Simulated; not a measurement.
# Ni3FeTa2, PBE: a self-consistent calculation at fixed positions

Program: an electronic-structure code (development build), plane waves with its own PAW datasets. The cell is a crystal's, with a point defect. It was generated, and needn't be a real material.

## Input

Lengths are in Å, energies in eV and positions fractional. Keys for the starting density, mixing and convergence are left out.

```yaml
crystal:
  lattice:
    - [-0.101926, 3.26365, 3.373081]
    - [3.408192, 0.000271, 3.270884]
    - [3.458366, 3.211626, -0.049903]
  atoms:
    - { symbol: Ni, position: [0.595042, 0.613644, 0.687494] }
    - { symbol: Ni, position: [0.095294, 0.658603, 0.629144] }
    - { symbol: Ni, position: [0.662057, 0.554432, 0.197012] }
    - { symbol: Fe, position: [0.623263, 0.125971, 0.655178] }
    - { symbol: Ta, position: [0.955793, 0.03234, 0.009573] }
    - { symbol: Ta, position: [0.174442, 0.258758, 0.286731] }
kpoints:
  mp_grid: { grid: [5, 5, 5], shift: [0.5, 0.0, 0.0] }
magnetization:
  spin_polarized: false
scf:
  occupations: { method: fermi_dirac }
  lower_state_search: "off"
hamiltonian:
  pseudopotentials: { kind: paw }
  xc: pbe
basis:
  ecutwfc: 420
```

## Result

- Free energy: -41863.9451 eV per cell, -6977.3242 eV per atom (its zero depends on the PAW datasets)
- Energy extrapolated to zero smearing: -41863.8444 eV per cell
- Valence electrons: 96
- k-points at the start of the run: 63
- Spin: not polarised

Electrons near each atom are the smooth valence density's integral over a sphere (radii in Å: Ni 1.38, Fe 1.40, Ta 1.40). The spheres may overlap, only waves up to 11 Å⁻¹ are summed, and the values aren't ionic charges.

| Atom | Electrons |
|---|---|
| Ni 1 | 18.23 |
| Ni 2 | 18.24 |
| Ni 3 | 18.59 |
| Fe 4 | 16.59 |
| Ta 5 | 11.40 |
| Ta 6 | 11.47 |

Long-wave Fourier components of the smooth valence density, as its integral over the cell times exp(-iG·r), in electrons:

| h k l | d, Å | Re | Im |
|---|---|---|---|
| 1 0 0 | 3.966 | -5.09 | 16.8 |
| 0 0 1 | 3.883 | -12.0 | 12.7 |
| 1 1 1 | 3.815 | -16.0 | -7.67 |
| 0 1 0 | 3.813 | -16.9 | 8.25 |
| 0 1 1 | 3.481 | -5.42 | -1.04 |
| 1 1 0 | 3.344 | 7.62 | -3.82 |
| 1 0 1 | 3.237 | 1.69 | -0.97 |
| 1 0 -1 | 2.467 | 4.73 | 8.42 |
| 1 -1 0 | 2.388 | 8.59 | -6.27 |
| 1 2 1 | 2.360 | 10.8 | 1.67 |
| 1 1 2 | 2.353 | 10.7 | 8.68 |
| 2 1 1 | 2.344 | 4.48 | -5.16 |
| 0 1 -1 | 2.308 | 14.0 | -7.68 |
| 1 -1 -1 | 2.115 | 15.6 | 17.6 |

This state isn't known to be the ground state.
